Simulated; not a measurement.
# GdNi2Si2, PBE: a self-consistent calculation at fixed positions

Program: an electronic-structure code (development build), plane waves with its own PAW datasets. The cell is a known structure type with other elements put in, then strained and with its atoms displaced. It was generated, and needn't be a real material.

## Input

Lengths are in Å, energies in eV and positions fractional. Keys for the starting density, mixing and convergence are left out.

```yaml
crystal:
  lattice:
    - [0.119401, 4.327633, -0.02091]
    - [4.290121, 0.119401, -0.065793]
    - [2.28163, 2.247948, -4.90806]
  atoms:
    - { symbol: Gd, position: [0.997089, 0.014553, 0.997305] }
    - { symbol: Ni, position: [0.751616, 0.240121, 0.521267] }
    - { symbol: Ni, position: [0.258118, 0.733481, 0.50221] }
    - { symbol: Si, position: [0.36968, 0.391571, 0.243428] }
    - { symbol: Si, position: [0.624464, 0.65271, 0.730533] }
kpoints:
  mp_grid: { grid: [5, 5, 4], shift: [0.5, 0.5, 0.0] }
magnetization:
  spin_polarized: false
scf:
  occupations: { method: fermi_dirac }
  lower_state_search: "off"
hamiltonian:
  pseudopotentials: { kind: paw }
  xc: pbe
basis:
  ecutwfc: 420
```

## Result

- Free energy: -22279.3588 eV per cell, -4455.8718 eV per atom (its zero depends on the PAW datasets)
- Energy extrapolated to zero smearing: -22278.8798 eV per cell
- Valence electrons: 62
- k-points at the start of the run: 51
- Spin: not polarised

Electrons near each atom are the smooth valence density's integral over a sphere (radii in Å: Gd 1.40, Ni 1.38, Si 1.40). The spheres may overlap, only waves up to 11 Å⁻¹ are summed, and the values aren't ionic charges.

| Atom | Electrons |
|---|---|
| Gd 1 | 15.75 |
| Ni 2 | 17.63 |
| Ni 3 | 17.61 |
| Si 4 | 3.33 |
| Si 5 | 3.45 |

Long-wave Fourier components of the smooth valence density, as its integral over the cell times exp(-iG·r), in electrons:

| h k l | d, Å | Re | Im |
|---|---|---|---|
| 0 0 1 | 4.863 | -18.0 | 2.60 |
| 0 1 1 | 3.966 | 12.5 | -0.77 |
| 1 0 1 | 3.963 | 8.93 | 0.30 |
| 1 0 0 | 3.938 | 9.44 | 0.20 |
| 0 1 0 | 3.877 | 9.43 | -0.85 |
| 1 1 1 | 3.130 | -14.5 | -0.12 |
| 1 -1 0 | 2.962 | -14.6 | 4.57 |
| 1 1 2 | 2.667 | 34.7 | -2.78 |
| 0 1 2 | 2.624 | 6.67 | -0.30 |
| 1 0 2 | 2.604 | 12.6 | 0.21 |
| 1 1 0 | 2.598 | 34.2 | 0.66 |
| 1 0 -1 | 2.583 | 12.0 | 0.05 |
| 0 1 -1 | 2.548 | 8.79 | -1.33 |
| 1 -1 -1 | 2.547 | 33.7 | -0.20 |

This state isn't known to be the ground state.
